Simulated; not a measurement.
# MnSb2O6HfLi2F6, PBE: a self-consistent calculation at fixed positions

Program: an electronic-structure code (development build), plane waves with its own PAW datasets. The cell is a stack of two films. It was generated, and needn't be a real material.

## Input

Lengths are in Å, energies in eV and positions fractional. Keys for the starting density, mixing and convergence are left out.

```yaml
crystal:
  lattice:
    - [5.062605, 0.020094, 0.036283]
    - [0.01837, 4.660709, -0.026493]
    - [0.064699, -0.051676, 9.119573]
  atoms:
    - { symbol: Mn, position: [0.923251, 0.771766, 0.084493] }
    - { symbol: Sb, position: [0.417406, 0.23845, 0.250256] }
    - { symbol: Sb, position: [0.920779, 0.244331, 0.421221] }
    - { symbol: O, position: [0.737777, 0.025, 0.269812] }
    - { symbol: O, position: [0.270795, 0.020912, 0.079662] }
    - { symbol: O, position: [0.234047, 0.029355, 0.420115] }
    - { symbol: O, position: [0.57414, 0.50718, 0.07507] }
    - { symbol: O, position: [0.586549, 0.491135, 0.412311] }
    - { symbol: O, position: [0.082306, 0.483372, 0.282786] }
    - { symbol: Hf, position: [0.951055, 0.764068, 0.756021] }
    - { symbol: Li, position: [0.450805, 0.261559, 0.899132] }
    - { symbol: Li, position: [0.485622, 0.259468, 0.600957] }
    - { symbol: F, position: [0.276347, 0.010933, 0.752778] }
    - { symbol: F, position: [0.7922, 0.009252, 0.591846] }
    - { symbol: F, position: [0.79806, 0.003499, 0.887748] }
    - { symbol: F, position: [0.107493, 0.512309, 0.600858] }
    - { symbol: F, position: [0.107461, 0.493407, 0.89912] }
    - { symbol: F, position: [0.627309, 0.505945, 0.747389] }
kpoints:
  mp_grid: { grid: [4, 4, 2], shift: [0.0, 0.0, 0.5] }
magnetization:
  spin_polarized: false
scf:
  occupations: { method: fermi_dirac }
  lower_state_search: "off"
hamiltonian:
  pseudopotentials: { kind: paw }
  xc: pbe
basis:
  ecutwfc: 420
```

## Result

- Free energy: -41256.1500 eV per cell, -2292.0083 eV per atom (its zero depends on the PAW datasets)
- Energy extrapolated to zero smearing: -41256.0037 eV per cell
- Valence electrons: 155
- k-points at the start of the run: 16
- Spin: not polarised

Electrons near each atom are the smooth valence density's integral over a sphere (radii in Å: Mn 1.40, Sb 1.40, O 0.95, Hf 1.40, Li 1.40, F 0.96). The spheres may overlap, only waves up to 11 Å⁻¹ are summed, and the values aren't ionic charges.

| Atom | Electrons |
|---|---|
| Mn 1 | 14.02 |
| Sb 2 | 13.72 |
| Sb 3 | 14.12 |
| O 4 | 5.80 |
| O 5 | 5.60 |
| O 6 | 5.77 |
| O 7 | 5.52 |
| O 8 | 5.65 |
| O 9 | 5.76 |
| Hf 10 | 24.90 |
| Li 11 | 3.33 |
| Li 12 | 3.46 |
| F 13 | 6.76 |
| F 14 | 6.81 |
| F 15 | 6.86 |
| F 16 | 6.78 |
| F 17 | 6.74 |
| F 18 | 6.76 |

Long-wave Fourier components of the smooth valence density, as its integral over the cell times exp(-iG·r), in electrons:

| h k l | d, Å | Re | Im |
|---|---|---|---|
| 0 0 1 | 9.118 | -1.05 | 6.98 |
| 1 0 0 | 5.062 | 30.1 | 10.9 |
| 0 1 0 | 4.660 | 4.14 | 2.69 |
| 0 0 2 | 4.559 | -22.7 | 4.63 |
| 1 0 1 | 4.453 | -7.16 | 18.9 |
| 1 0 -1 | 4.399 | 5.95 | -20.6 |
| 0 1 -1 | 4.169 | 30.5 | 21.0 |
| 0 1 1 | 4.131 | -28.1 | 20.8 |
| 1 1 0 | 3.442 | -8.59 | 33.0 |
| 1 -1 0 | 3.415 | 16.5 | -28.3 |
| 1 0 2 | 3.412 | -0.80 | 3.78 |
| 1 0 -2 | 3.364 | -0.70 | -1.59 |
| 0 1 -2 | 3.278 | -19.0 | -8.19 |
| 0 1 2 | 3.241 | 15.4 | -10.7 |

This state isn't known to be the ground state.
